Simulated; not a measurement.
# Au2Sn2Si, PBE: a self-consistent calculation at fixed positions

Program: an electronic-structure code (development build), plane waves with its own PAW datasets. The cell is a known structure type with other elements put in, at an estimated volume. It was generated, and needn't be a real material.

## Input

Lengths are in Å, energies in eV and positions fractional. Keys for the starting density, mixing and convergence are left out.

```yaml
crystal:
  lattice:
    - [0.0, 4.431287, 0.0]
    - [4.431287, 0.0, 0.0]
    - [2.215643, 2.215643, -5.261078]
  atoms:
    - { symbol: Au, position: [0.75, 0.25, 0.5] }
    - { symbol: Au, position: [0.25, 0.75, 0.5] }
    - { symbol: Sn, position: [0.3877, 0.3877, 0.2246] }
    - { symbol: Sn, position: [0.6123, 0.6123, 0.7754] }
    - { symbol: Si, position: [0.0, 0.0, 0.0] }
kpoints:
  mp_grid: { grid: [5, 5, 4], shift: [0.5, 0.5, 0.5] }
magnetization:
  spin_polarized: false
scf:
  occupations: { method: fermi_dirac }
  lower_state_search: "off"
hamiltonian:
  pseudopotentials: { kind: paw }
  xc: pbe
basis:
  ecutwfc: 420
```

## Result

- Free energy: -38979.5532 eV per cell, -7795.9106 eV per atom (its zero depends on the PAW datasets)
- Energy extrapolated to zero smearing: -38979.5138 eV per cell
- Valence electrons: 70
- k-points at the start of the run: 30
- Spin: not polarised

Electrons near each atom are the smooth valence density's integral over a sphere (radii in Å: Au 1.40, Sn 1.40, Si 1.40). The spheres may overlap, only waves up to 11 Å⁻¹ are summed, and the values aren't ionic charges.

| Atom | Electrons |
|---|---|
| Au 1 | 18.01 |
| Au 2 | 18.01 |
| Sn 3 | 12.65 |
| Sn 4 | 12.65 |
| Si 5 | 2.69 |

Long-wave Fourier components of the smooth valence density, as its integral over the cell times exp(-iG·r), in electrons:

| h k l | d, Å | Re | Im |
|---|---|---|---|
| 0 0 1 | 5.261 | -25.9 | 0.00 |
| 0 1 1 | 4.084 | -13.5 | 0.00 |
| 1 0 1 | 4.084 | -13.5 | 0.00 |
| 0 1 0 | 4.084 | -13.5 | 0.00 |
| 1 0 0 | 4.084 | -13.5 | 0.00 |
| 1 1 1 | 3.133 | -6.36 | 0.00 |
| 1 -1 0 | 3.133 | -6.34 | 0.00 |
| 0 1 2 | 2.750 | 8.47 | 0.00 |
| 1 0 2 | 2.750 | 8.47 | 0.00 |
| 0 1 -1 | 2.750 | 8.47 | 0.00 |
| 1 0 -1 | 2.750 | 8.47 | 0.00 |
| 1 1 0 | 2.692 | 24.1 | 0.00 |
| 1 1 2 | 2.692 | 24.1 | 0.00 |
| 1 -1 1 | 2.692 | 24.1 | 0.00 |

This state isn't known to be the ground state.
